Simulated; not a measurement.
# La2Nb2O2P2, PBE with spin-orbit coupling: a self-consistent calculation at fixed positions

Program: an electronic-structure code (development build), plane waves with its own PAW datasets. The cell is a known structure type with other elements put in, at an estimated volume. It was generated, and needn't be a real material.

## Input

Lengths are in Å, energies in eV and positions fractional. Keys for the starting density, mixing and convergence are left out.

```yaml
crystal:
  lattice:
    - [4.151931, 0.0, 0.0]
    - [0.0, 4.151931, 0.0]
    - [0.0, 0.0, 8.311866]
  atoms:
    - { symbol: La, position: [0.25, 0.25, 0.1531] }
    - { symbol: La, position: [0.75, 0.75, 0.8469] }
    - { symbol: Nb, position: [0.75, 0.25, 0.5], spin: 1, spin_axis: [0.0, 0.0, 1.0] }
    - { symbol: Nb, position: [0.25, 0.75, 0.5], spin: 1, spin_axis: [0.0, 0.0, 1.0] }
    - { symbol: O, position: [0.75, 0.25, 0.0] }
    - { symbol: O, position: [0.25, 0.75, 0.0] }
    - { symbol: P, position: [0.25, 0.25, 0.626] }
    - { symbol: P, position: [0.75, 0.75, 0.374] }
kpoints:
  mp_grid: { grid: [4, 4, 2], shift: [0.0, 0.0, 0.5] }
magnetization:
  noncollinear: true
  spin_orbit: true
scf:
  occupations: { method: gaussian, width: 0.1958 }
hamiltonian:
  pseudopotentials: { kind: paw_fr }
  xc: pbe
basis:
  ecutwfc: 420
```

## Result

- Free energy: -24272.3682 eV per cell, -3034.0460 eV per atom (its zero depends on the PAW datasets)
- Energy extrapolated to zero smearing: -24272.3423 eV per cell
- Valence electrons: 70
- k-points at the start of the run: 6
- Spin: spinor wavefunctions, with every site's spin moment under 0.01 μB

Electrons near each atom are the smooth valence density's integral over a sphere (radii in Å: La 1.40, Nb 1.40, O 0.95, P 1.39). The spheres may overlap, only waves up to 11 Å⁻¹ are summed, and the values aren't ionic charges.

| Atom | Electrons |
|---|---|
| La 1 | 8.23 |
| La 2 | 8.23 |
| Nb 3 | 12.02 |
| Nb 4 | 12.02 |
| O 5 | 5.66 |
| O 6 | 5.66 |
| P 7 | 5.36 |
| P 8 | 5.36 |

Long-wave Fourier components of the smooth valence density, as its integral over the cell times exp(-iG·r), in electrons:

| h k l | d, Å | Re | Im |
|---|---|---|---|
| 0 0 1 | 8.312 | -7.40 | 0.00 |
| 0 0 2 | 4.156 | 24.5 | 0.00 |
| 0 1 1 | 3.714 | -5.27 | 0.00 |
| 0 1 -1 | 3.714 | 5.27 | 0.00 |
| 1 0 1 | 3.714 | -5.27 | 0.00 |
| 1 0 -1 | 3.714 | 5.27 | 0.00 |
| 0 1 2 | 2.937 | -10.9 | 0.00 |
| 0 1 -2 | 2.937 | 10.9 | 0.00 |
| 1 0 2 | 2.937 | -10.9 | 0.00 |
| 1 0 -2 | 2.937 | 10.9 | 0.00 |
| 1 1 0 | 2.936 | 11.1 | 0.00 |
| 1 -1 0 | 2.936 | -11.1 | 0.00 |
| 0 0 3 | 2.771 | -8.50 | 0.00 |
| 1 1 1 | 2.768 | -5.67 | 0.00 |

This state isn't known to be the ground state.
